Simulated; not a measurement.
# Ag4Se8Al4In, LDA: a self-consistent calculation at fixed positions

Program: an electronic-structure code (development build), plane waves with its own PAW datasets. The cell is a crystal's, with a point defect. It was generated, and needn't be a real material.

## Input

Lengths are in Å, energies in eV and positions fractional. Keys for the starting density, mixing and convergence are left out.

```yaml
crystal:
  lattice:
    - [-2.877338, 3.151909, 5.572534]
    - [5.951204, 0.043294, 0.084898]
    - [2.963927, 9.326158, -5.452772]
  atoms:
    - { symbol: Ag, position: [0.000825, 0.994278, 0.999127] }
    - { symbol: Ag, position: [0.487065, 0.007849, 0.498796] }
    - { symbol: Ag, position: [0.116002, 0.253397, 0.625375] }
    - { symbol: Ag, position: [0.625101, 0.240958, 0.130396] }
    - { symbol: Se, position: [0.315499, 0.384247, 0.061267] }
    - { symbol: Se, position: [0.814438, 0.411284, 0.56352] }
    - { symbol: Se, position: [0.171447, 0.109382, 0.435014] }
    - { symbol: Se, position: [0.675521, 0.118982, 0.925485] }
    - { symbol: Se, position: [0.061445, 0.847657, 0.821652] }
    - { symbol: Se, position: [0.572271, 0.858545, 0.312666] }
    - { symbol: Se, position: [0.445944, 0.618825, 0.702169] }
    - { symbol: Se, position: [0.958284, 0.620854, 0.197858] }
    - { symbol: Al, position: [0.240563, 0.503452, 0.238836] }
    - { symbol: Al, position: [0.765481, 0.499866, 0.747898] }
    - { symbol: Al, position: [0.355019, 0.71905, 0.881529] }
    - { symbol: Al, position: [0.864484, 0.75525, 0.370514] }
    - { symbol: In, position: [0.161149, 0.638937, 0.433303] }
kpoints:
  mp_grid: { grid: [3, 4, 2], shift: [0.0, 0.5, 0.5] }
magnetization:
  spin_polarized: false
scf:
  occupations: { method: fermi_dirac }
  lower_state_search: "off"
hamiltonian:
  pseudopotentials: { kind: paw }
  xc: lda
basis:
  ecutwfc: 420
```

## Result

- Free energy: -80411.8445 eV per cell, -4730.1085 eV per atom (its zero depends on the PAW datasets)
- Energy extrapolated to zero smearing: -80411.7743 eV per cell
- Valence electrons: 229
- k-points at the start of the run: 12
- Spin: not polarised

Electrons near each atom are the smooth valence density's integral over a sphere (radii in Å: Ag 1.40, Se 1.40, Al 1.40, In 1.40). The spheres may overlap, only waves up to 11 Å⁻¹ are summed, and the values aren't ionic charges.

| Atom | Electrons |
|---|---|
| Ag 1 | 18.09 |
| Ag 2 | 18.12 |
| Ag 3 | 18.13 |
| Ag 4 | 18.07 |
| Se 5 | 15.13 |
| Se 6 | 15.20 |
| Se 7 | 15.12 |
| Se 8 | 15.01 |
| Se 9 | 15.10 |
| Se 10 | 15.13 |
| Se 11 | 15.04 |
| Se 12 | 15.16 |
| Al 13 | 2.15 |
| Al 14 | 2.06 |
| Al 15 | 2.08 |
| Al 16 | 2.33 |
| In 17 | 11.84 |

Long-wave Fourier components of the smooth valence density, as its integral over the cell times exp(-iG·r), in electrons:

| h k l | d, Å | Re | Im |
|---|---|---|---|
| 0 0 1 | 10.804 | -10.5 | -4.75 |
| 1 0 0 | 6.446 | 8.07 | -10.3 |
| 1 0 -1 | 5.583 | -2.73 | 9.75 |
| 1 0 1 | 5.490 | 15.5 | 30.4 |
| 0 0 2 | 5.402 | 32.2 | -15.3 |
| 0 1 0 | 5.312 | 18.3 | -15.3 |
| 0 1 1 | 5.288 | 10.2 | -6.52 |
| 1 -1 -1 | 5.191 | 33.5 | -28.9 |
| 1 -1 0 | 5.175 | -11.7 | -1.69 |
| 0 1 -1 | 4.375 | 3.92 | -6.34 |
| 0 1 2 | 4.335 | -9.86 | 3.59 |
| 1 -1 -2 | 4.303 | -2.35 | 1.56 |
| 1 -1 1 | 4.276 | 9.05 | 6.35 |
| 1 0 -2 | 4.180 | 0.12 | -12.1 |

This state isn't known to be the ground state.
